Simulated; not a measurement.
# TeNbBi, a composed functional: a self-consistent calculation at fixed positions

Program: an electronic-structure code (development build), plane waves with its own PAW datasets. The cell is a known structure type with other elements put in, then strained and with its atoms displaced. It was generated, and needn't be a real material.

## Input

Lengths are in Å, energies in eV and positions fractional. Keys for the starting density, mixing and convergence are left out.

```yaml
crystal:
  lattice:
    - [3.964469, -0.047571, -0.08285]
    - [-2.023432, 3.365833, 0.020727]
    - [-0.130299, -0.037588, 6.366772]
  atoms:
    - { symbol: Te, position: [0.632482, 0.292938, 0.421957] }
    - { symbol: Nb, position: [0.277326, 0.615701, 0.717894] }
    - { symbol: Bi, position: [0.065292, 0.037143, 0.974769] }
kpoints:
  mp_grid: { grid: [5, 5, 3], shift: [0.5, 0.5, 0.0] }
magnetization:
  spin_polarized: false
scf:
  occupations: { method: fermi_dirac, width: 0.0117 }
  lower_state_search: "off"
hamiltonian:
  pseudopotentials: { kind: paw }
  xc: { exchange: { b88: 0.55, slater: 0.45 }, correlation: pbesol }
basis:
  ecutwfc: 420
```

## Result

- Free energy: -23657.5944 eV per cell, -7885.8648 eV per atom (its zero depends on the PAW datasets)
- Energy extrapolated to zero smearing: -23657.5940 eV per cell
- Valence electrons: 44
- k-points at the start of the run: 38
- Spin: not polarised

Electrons near each atom are the smooth valence density's integral over a sphere (radii in Å: Te 1.40, Nb 1.40, Bi 1.40). The spheres may overlap, only waves up to 11 Å⁻¹ are summed, and the values aren't ionic charges.

| Atom | Electrons |
|---|---|
| Te 1 | 14.08 |
| Nb 2 | 11.28 |
| Bi 3 | 13.03 |

Long-wave Fourier components of the smooth valence density, as its integral over the cell times exp(-iG·r), in electrons:

| h k l | d, Å | Re | Im |
|---|---|---|---|
| 0 0 1 | 6.362 | -1.91 | 6.22 |
| 1 -1 0 | 3.445 | -0.79 | -3.85 |
| 1 0 0 | 3.371 | -0.05 | -3.43 |
| 0 1 0 | 3.341 | 0.17 | -6.89 |
| 0 0 2 | 3.181 | 6.92 | 8.02 |
| 1 -1 -1 | 3.067 | 22.4 | 4.45 |
| 1 0 -1 | 3.032 | 2.67 | -11.0 |
| 1 -1 1 | 2.993 | 3.67 | 4.59 |
| 0 1 -1 | 2.974 | 18.8 | 7.73 |
| 0 1 1 | 2.942 | 2.42 | 2.73 |
| 1 0 1 | 2.929 | 22.6 | -4.79 |
| 1 -1 -2 | 2.372 | -1.52 | -7.88 |
| 1 0 -2 | 2.364 | 8.72 | 7.46 |
| 0 1 -2 | 2.319 | -0.08 | -9.44 |

This state isn't known to be the ground state.
